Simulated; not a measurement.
# Bi4Pr2Br2O8, PBE: a self-consistent calculation at fixed positions

Program: an electronic-structure code (development build), plane waves with its own PAW datasets. The cell is a slab in vacuum. It was generated, and needn't be a real material.

## Input

Lengths are in Å, energies in eV and positions fractional. Keys for the starting density, mixing and convergence are left out.

```yaml
crystal:
  lattice:
    - [9.212615, 0.0, 0.0]
    - [-0.032115, -3.80678, 0.0]
    - [0.0, 0.0, 18.595531]
  atoms:
    - { symbol: Bi, position: [0.713949, 0.510237, 0.046545] }
    - { symbol: Bi, position: [0.686185, 0.464562, 0.260134] }
    - { symbol: Bi, position: [0.283082, 0.534718, 0.048878] }
    - { symbol: Bi, position: [0.273489, 0.506874, 0.275799] }
    - { symbol: Pr, position: [0.983058, 0.984029, 0.164096] }
    - { symbol: Pr, position: [0.003498, 0.944765, 0.383253] }
    - { symbol: Br, position: [0.490854, 0.98198, 0.164456] }
    - { symbol: Br, position: [0.491911, 0.898799, 0.371764] }
    - { symbol: O, position: [0.829386, 0.98636, 0.047015] }
    - { symbol: O, position: [0.828844, 0.947359, 0.265689] }
    - { symbol: O, position: [0.809137, 0.486103, 0.160349] }
    - { symbol: O, position: [0.822227, 0.454574, 0.375673] }
    - { symbol: O, position: [0.14702, 0.004309, 0.05425] }
    - { symbol: O, position: [0.156845, 0.987077, 0.267127] }
    - { symbol: O, position: [0.126854, 0.461806, 0.159495] }
    - { symbol: O, position: [0.141679, 0.440887, 0.363695] }
kpoints:
  mp_grid: { grid: [2, 5, 1], shift: [0.0, 0.0, 0.0] }
magnetization:
  spin_polarized: false
scf:
  occupations: { method: fermi_dirac }
  lower_state_search: "off"
hamiltonian:
  pseudopotentials: { kind: paw }
  xc: pbe
basis:
  ecutwfc: 420
```

## Result

- Free energy: -73565.3835 eV per cell, -4597.8365 eV per atom (its zero depends on the PAW datasets)
- Energy extrapolated to zero smearing: -73564.9063 eV per cell
- Valence electrons: 148
- k-points at the start of the run: 6
- Spin: not polarised

Electrons near each atom are the smooth valence density's integral over a sphere (radii in Å: Bi 1.40, Pr 1.40, Br 1.40, O 0.95). The spheres may overlap, only waves up to 11 Å⁻¹ are summed, and the values aren't ionic charges.

| Atom | Electrons |
|---|---|
| Bi 1 | 12.74 |
| Bi 2 | 12.65 |
| Bi 3 | 12.62 |
| Bi 4 | 12.84 |
| Pr 5 | 10.41 |
| Pr 6 | 10.34 |
| Br 7 | 6.07 |
| Br 8 | 6.03 |
| O 9 | 5.61 |
| O 10 | 5.61 |
| O 11 | 5.66 |
| O 12 | 5.48 |
| O 13 | 5.54 |
| O 14 | 5.69 |
| O 15 | 5.61 |
| O 16 | 5.71 |

Long-wave Fourier components of the smooth valence density, as its integral over the cell times exp(-iG·r), in electrons:

| h k l | d, Å | Re | Im |
|---|---|---|---|
| 0 0 1 | 18.596 | 28.9 | -102 |
| 0 0 2 | 9.298 | -19.4 | -10.7 |
| 1 0 0 | 9.212 | 21.8 | 2.06 |
| 1 0 1 | 8.255 | -0.60 | -13.7 |
| 1 0 -1 | 8.255 | -2.46 | 18.6 |
| 1 0 2 | 6.544 | 0.93 | 1.05 |
| 1 0 -2 | 6.544 | -6.27 | 0.18 |
| 0 0 3 | 6.199 | 25.7 | -16.4 |
| 1 0 3 | 5.143 | -2.88 | -14.6 |
| 1 0 -3 | 5.143 | -3.18 | 5.48 |
| 0 0 4 | 4.649 | 1.69 | -24.7 |
| 2 0 0 | 4.606 | -29.0 | -6.33 |
| 2 0 1 | 4.471 | -27.6 | 15.7 |
| 2 0 -1 | 4.471 | -16.0 | -16.3 |

This state isn't known to be the ground state.
